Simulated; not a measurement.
# Cs2InNaF6, PBE: a self-consistent calculation at fixed positions

Program: an electronic-structure code (development build), plane waves with its own PAW datasets. The cell is strained, with displaced atoms. It was generated, and needn't be a real material.

## Input

Lengths are in Å, energies in eV and positions fractional. Keys for the starting density, mixing and convergence are left out.

```yaml
crystal:
  lattice:
    - [-0.010401, 4.400472, 4.388415]
    - [4.409821, 0.003044, 4.37497]
    - [4.372516, 4.349722, 0.040349]
  atoms:
    - { symbol: Cs, position: [0.25852, 0.240855, 0.255432] }
    - { symbol: Cs, position: [0.751558, 0.744209, 0.755484] }
    - { symbol: In, position: [0.006376, 0.986845, 0.00623] }
    - { symbol: Na, position: [0.509723, 0.503987, 0.499996] }
    - { symbol: F, position: [0.790752, 0.217583, 0.229243] }
    - { symbol: F, position: [0.243743, 0.764232, 0.227862] }
    - { symbol: F, position: [0.230407, 0.768578, 0.77335] }
    - { symbol: F, position: [0.773201, 0.227519, 0.758409] }
    - { symbol: F, position: [0.243003, 0.224981, 0.766705] }
    - { symbol: F, position: [0.76994, 0.782124, 0.240853] }
kpoints:
  mp_grid: { grid: [4, 4, 4], shift: [0.5, 0.0, 0.0] }
magnetization:
  spin_polarized: false
scf:
  occupations: { method: fermi_dirac }
  lower_state_search: "off"
hamiltonian:
  pseudopotentials: { kind: paw }
  xc: pbe
total_charge: -1
basis:
  ecutwfc: 420
```

## Result

- Free energy: -23275.5068 eV per cell, -2327.5507 eV per atom (its zero depends on the PAW datasets)
- Energy extrapolated to zero smearing: -23275.4796 eV per cell
- Valence electrons: 83
- k-points at the start of the run: 32
- Spin: not polarised

Electrons near each atom are the smooth valence density's integral over a sphere (radii in Å: Cs 1.40, In 1.40, Na 1.40, F 0.96). The spheres may overlap, only waves up to 11 Å⁻¹ are summed, and the values aren't ionic charges.

| Atom | Electrons |
|---|---|
| Cs 1 | 6.76 |
| Cs 2 | 6.76 |
| In 3 | 12.32 |
| Na 4 | 8.41 |
| F 5 | 6.76 |
| F 6 | 6.76 |
| F 7 | 6.76 |
| F 8 | 6.74 |
| F 9 | 6.74 |
| F 10 | 6.79 |

Long-wave Fourier components of the smooth valence density, as its integral over the cell times exp(-iG·r), in electrons:

| h k l | d, Å | Re | Im |
|---|---|---|---|
| 1 0 0 | 5.083 | 7.00 | -0.21 |
| 1 1 1 | 5.067 | 7.37 | 0.46 |
| 0 1 0 | 5.062 | 8.48 | 1.08 |
| 0 0 1 | 5.005 | 6.54 | -0.34 |
| 0 1 1 | 4.396 | 20.0 | -0.03 |
| 1 0 1 | 4.373 | 19.7 | -2.17 |
| 1 1 0 | 4.361 | 20.0 | -0.27 |
| 1 -1 0 | 3.118 | 10.6 | 0.13 |
| 2 1 1 | 3.107 | 10.1 | -0.90 |
| 1 2 1 | 3.106 | 10.8 | 1.57 |
| 1 0 -1 | 3.087 | 10.3 | -0.68 |
| 1 1 2 | 3.083 | 9.91 | -2.64 |
| 0 1 -1 | 3.069 | 10.0 | 2.01 |
| 0 2 1 | 2.657 | -0.03 | 0.74 |

This state isn't known to be the ground state.
